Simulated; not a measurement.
# Sb4Y3, a composed functional: a self-consistent calculation at fixed positions

Program: an electronic-structure code (development build), plane waves with its own PAW datasets. The cell is a crystal's, with a point defect. It was generated, and needn't be a real material.

## Input

Lengths are in Å, energies in eV and positions fractional. Keys for the starting density, mixing and convergence are left out.

```yaml
crystal:
  lattice:
    - [-3.189651, 3.128563, 6.359319]
    - [3.148918, -3.205376, 6.377358]
    - [3.125472, 3.123157, -0.029386]
  atoms:
    - { symbol: Sb, position: [0.974335, 0.00563, 0.969605] }
    - { symbol: Sb, position: [0.041734, 0.508259, 0.513845] }
    - { symbol: Sb, position: [0.504257, 0.970791, 0.409466] }
    - { symbol: Sb, position: [0.498082, 0.490385, 0.020892] }
    - { symbol: "Y", position: [0.254152, 0.251943, 0.960213] }
    - { symbol: "Y", position: [0.237535, 0.767111, 0.523255] }
    - { symbol: "Y", position: [0.764619, 0.239115, 0.503899] }
kpoints:
  mp_grid: { grid: [3, 3, 4], shift: [0.0, 0.5, 0.5] }
magnetization:
  spin_polarized: false
scf:
  occupations: { method: fermi_dirac }
  lower_state_search: "off"
hamiltonian:
  pseudopotentials: { kind: paw }
  xc: { exchange: r2scan, correlation: pbe }
basis:
  ecutwfc: 500
```

## Result

- Free energy: -37577.5441 eV per cell, -5368.2206 eV per atom (its zero depends on the PAW datasets)
- Energy extrapolated to zero smearing: -37577.4478 eV per cell
- Valence electrons: 93
- k-points at the start of the run: 18
- Spin: not polarised

Electrons near each atom are the smooth valence density's integral over a sphere (radii in Å: Sb 1.40, Y 1.40). The spheres may overlap, only waves up to 11 Å⁻¹ are summed, and the values aren't ionic charges.

| Atom | Electrons |
|---|---|
| Sb 1 | 13.25 |
| Sb 2 | 13.14 |
| Sb 3 | 13.04 |
| Sb 4 | 13.14 |
| Y 5 | 8.77 |
| Y 6 | 8.75 |
| Y 7 | 8.71 |

Long-wave Fourier components of the smooth valence density, as its integral over the cell times exp(-iG·r), in electrons:

| h k l | d, Å | Re | Im |
|---|---|---|---|
| 0 1 0 | 7.343 | 1.32 | -7.45 |
| 1 0 0 | 7.315 | 0.74 | -10.5 |
| 1 1 0 | 6.368 | 9.53 | 4.52 |
| 1 -1 0 | 4.480 | -6.72 | 6.27 |
| 0 0 1 | 4.418 | -5.80 | -1.42 |
| 1 2 0 | 3.842 | 1.57 | -1.37 |
| 2 1 0 | 3.830 | 2.73 | 15.8 |
| 0 1 -1 | 3.797 | -1.32 | -6.37 |
| 1 0 -1 | 3.796 | -5.18 | -12.3 |
| 0 1 1 | 3.774 | 2.23 | -12.4 |
| 1 0 1 | 3.768 | -0.31 | 7.81 |
| 0 2 0 | 3.671 | 21.8 | 3.75 |
| 2 0 0 | 3.657 | 20.6 | -1.70 |
| 1 1 -1 | 3.653 | 21.3 | -4.00 |

This state isn't known to be the ground state.
